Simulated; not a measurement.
# Ge8Li4Ca4, PBE: a self-consistent calculation at fixed positions

Program: an electronic-structure code (development build), plane waves with its own PAW datasets. The cell is disordered. It was generated, and needn't be a real material.

## Input

Lengths are in Å, energies in eV and positions fractional. Keys for the starting density, mixing and convergence are left out.

```yaml
crystal:
  lattice:
    - [9.466019, -0.034128, -0.866838]
    - [-0.048791, 5.572707, 0.089244]
    - [1.18972, -0.63057, 7.253821]
  atoms:
    - { symbol: Ge, position: [0.05649, 0.385708, 0.179466] }
    - { symbol: Ge, position: [0.52326, 0.912963, 0.949722] }
    - { symbol: Ge, position: [0.988452, 0.868477, 0.536562] }
    - { symbol: Ge, position: [0.972441, 0.516923, 0.860299] }
    - { symbol: Li, position: [0.720842, 0.679415, 0.583562] }
    - { symbol: Li, position: [0.311416, 0.821212, 0.499589] }
    - { symbol: Li, position: [0.064782, 0.883658, 0.172882] }
    - { symbol: Li, position: [0.123994, 0.436876, 0.531103] }
    - { symbol: Ge, position: [0.462694, 0.455208, 0.63057] }
    - { symbol: Ge, position: [0.544007, 0.725716, 0.272938] }
    - { symbol: Ge, position: [0.815987, 0.631059, 0.19417] }
    - { symbol: Ge, position: [0.293627, 0.639396, 0.914595] }
    - { symbol: Ca, position: [0.839275, 0.016447, 0.908264] }
    - { symbol: Ca, position: [0.725609, 0.161498, 0.391601] }
    - { symbol: Ca, position: [0.381795, 0.246649, 0.255424] }
    - { symbol: Ca, position: [0.199862, 0.130583, 0.839937] }
kpoints:
  mp_grid: { grid: [2, 3, 3], shift: [0.0, 0.5, 0.0] }
magnetization:
  spin_polarized: false
scf:
  occupations: { method: fermi_dirac }
  lower_state_search: "off"
hamiltonian:
  pseudopotentials: { kind: paw }
  xc: pbe
basis:
  ecutwfc: 420
```

## Result

- Free energy: -42448.1518 eV per cell, -2653.0095 eV per atom (its zero depends on the PAW datasets)
- Energy extrapolated to zero smearing: -42448.0045 eV per cell
- Valence electrons: 164
- k-points at the start of the run: 10
- Spin: not polarised

Electrons near each atom are the smooth valence density's integral over a sphere (radii in Å: Ge 1.40, Li 1.40, Ca 1.40). The spheres may overlap, only waves up to 11 Å⁻¹ are summed, and the values aren't ionic charges.

| Atom | Electrons |
|---|---|
| Ge 1 | 12.82 |
| Ge 2 | 12.71 |
| Ge 3 | 12.70 |
| Ge 4 | 12.77 |
| Li 5 | 2.58 |
| Li 6 | 2.57 |
| Li 7 | 2.69 |
| Li 8 | 2.59 |
| Ge 9 | 12.69 |
| Ge 10 | 12.84 |
| Ge 11 | 12.80 |
| Ge 12 | 12.78 |
| Ca 13 | 8.48 |
| Ca 14 | 8.41 |
| Ca 15 | 8.44 |
| Ca 16 | 8.49 |

Long-wave Fourier components of the smooth valence density, as its integral over the cell times exp(-iG·r), in electrons:

| h k l | d, Å | Re | Im |
|---|---|---|---|
| 1 0 0 | 9.481 | 4.29 | -0.51 |
| 0 0 1 | 7.341 | 17.1 | -6.23 |
| 1 0 1 | 6.013 | 21.4 | -3.70 |
| 1 0 -1 | 5.616 | -11.9 | -11.2 |
| 0 1 0 | 5.559 | -15.2 | 19.7 |
| 1 -1 0 | 4.814 | 5.71 | 16.0 |
| 1 1 0 | 4.777 | -16.7 | 2.99 |
| 2 0 0 | 4.741 | 27.9 | 12.9 |
| 0 1 -1 | 4.590 | -1.95 | 1.02 |
| 0 1 1 | 4.289 | -2.41 | 9.45 |
| 1 -1 1 | 4.217 | -24.8 | 17.8 |
| 2 0 1 | 4.117 | -14.5 | 6.10 |
| 1 1 -1 | 4.051 | -15.2 | -35.3 |
| 1 1 1 | 3.959 | -41.7 | 6.16 |

This state isn't known to be the ground state.
